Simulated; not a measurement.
# Cl2Ti4O8, PBE +U: a self-consistent calculation at fixed positions

Program: an electronic-structure code (development build), plane waves with its own PAW datasets. The cell is a known structure type with other elements put in, at an estimated volume. It was generated, and needn't be a real material.

## Input

Lengths are in Å, energies in eV and positions fractional. Keys for the starting density, mixing and convergence are left out.

```yaml
crystal:
  lattice:
    - [0.0, 4.44579792, 4.44579792]
    - [4.44579792, 0.0, 4.44579792]
    - [4.44579792, 4.44579792, 0.0]
  atoms:
    - { symbol: Cl, position: [0.0, 0.0, 0.0] }
    - { symbol: Cl, position: [0.25, 0.25, 0.25] }
    - { symbol: Ti, position: [0.625, 0.625, 0.625], spin: 1.0 }
    - { symbol: Ti, position: [0.125, 0.625, 0.625], spin: 1.0 }
    - { symbol: Ti, position: [0.625, 0.625, 0.125], spin: 1.0 }
    - { symbol: Ti, position: [0.625, 0.125, 0.625], spin: 1.0 }
    - { symbol: O, position: [0.39, 0.39, 0.39] }
    - { symbol: O, position: [0.42, 0.86, 0.86] }
    - { symbol: O, position: [0.39, 0.39, 0.83] }
    - { symbol: O, position: [0.86, 0.42, 0.86] }
    - { symbol: O, position: [0.83, 0.39, 0.39] }
    - { symbol: O, position: [0.86, 0.86, 0.86] }
    - { symbol: O, position: [0.39, 0.83, 0.39] }
    - { symbol: O, position: [0.86, 0.86, 0.42] }
kpoints:
  mp_grid: { grid: [4, 4, 4], shift: [0.0, 0.0, 0.0] }
magnetization:
  spin_polarized: true
scf:
  occupations: { method: fermi_dirac }
hamiltonian:
  pseudopotentials: { kind: paw }
  xc: pbe
  hubbard:
    projectors: all-electron-ortho-atomic
    sites:
      - { species: Ti, l: d, u_eff: 3.64 }
      - { species: O, l: p, u_eff: 2.72 }
basis:
  ecutwfc: 420
```

## Result

- Free energy: -16680.2625 eV per cell, -1191.4473 eV per atom (its zero depends on the PAW datasets)
- Energy extrapolated to zero smearing: -16680.2179 eV per cell
- Valence electrons: 110
- k-points at the start of the run: 36 (the crystal's symmetry wasn't imposed)
- Spin: collinear
- Total spin moment of the cell: about -2.0 μB

Electrons near each atom are the smooth valence density's integral over a sphere (radii in Å: Cl 1.28, Ti 1.40, O 0.95). The spheres may overlap, only waves up to 11 Å⁻¹ are summed, and the values aren't ionic charges. The spin moments are the program's own, from other spheres that don't overlap.

| Atom | Electrons | Spin moment, μB |
|---|---|---|
| Cl 1 | 6.05 | -0.88 |
| Cl 2 | 6.05 | -0.88 |
| Ti 3 | 11.07 | 0.56 |
| Ti 4 | 11.06 | 0.50 |
| Ti 5 | 11.07 | 0.56 |
| Ti 6 | 11.07 | 0.56 |
| O 7 | 5.70 | -0.28 |
| O 8 | 5.68 | -0.34 |
| O 9 | 5.70 | -0.28 |
| O 10 | 5.70 | -0.28 |
| O 11 | 5.68 | -0.34 |
| O 12 | 5.70 | -0.28 |
| O 13 | 5.70 | -0.28 |
| O 14 | 5.70 | -0.28 |

Long-wave Fourier components of the smooth valence density, as its integral over the cell times exp(-iG·r), in electrons:

| h k l | d, Å | Re | Im |
|---|---|---|---|
| 0 0 1 | 5.134 | -12.5 | 12.5 |
| 0 1 0 | 5.134 | -12.5 | 12.5 |
| 1 0 0 | 5.134 | -12.5 | 12.5 |
| 1 1 1 | 5.134 | -12.5 | -12.5 |
| 0 1 1 | 4.446 | 0.00 | 0.02 |
| 1 0 1 | 4.446 | 0.00 | -0.02 |
| 1 1 0 | 4.446 | 0.00 | -0.02 |
| 0 1 -1 | 3.144 | 8.78 | 0.00 |
| 1 0 -1 | 3.144 | 8.79 | 0.00 |
| 1 1 2 | 3.144 | 8.78 | 0.00 |
| 1 -1 0 | 3.144 | 8.79 | 0.00 |
| 1 2 1 | 3.144 | 8.78 | 0.00 |
| 2 1 1 | 3.144 | 8.80 | 0.00 |
| 1 1 -1 | 2.681 | 10.7 | -10.7 |

This state isn't known to be the ground state.
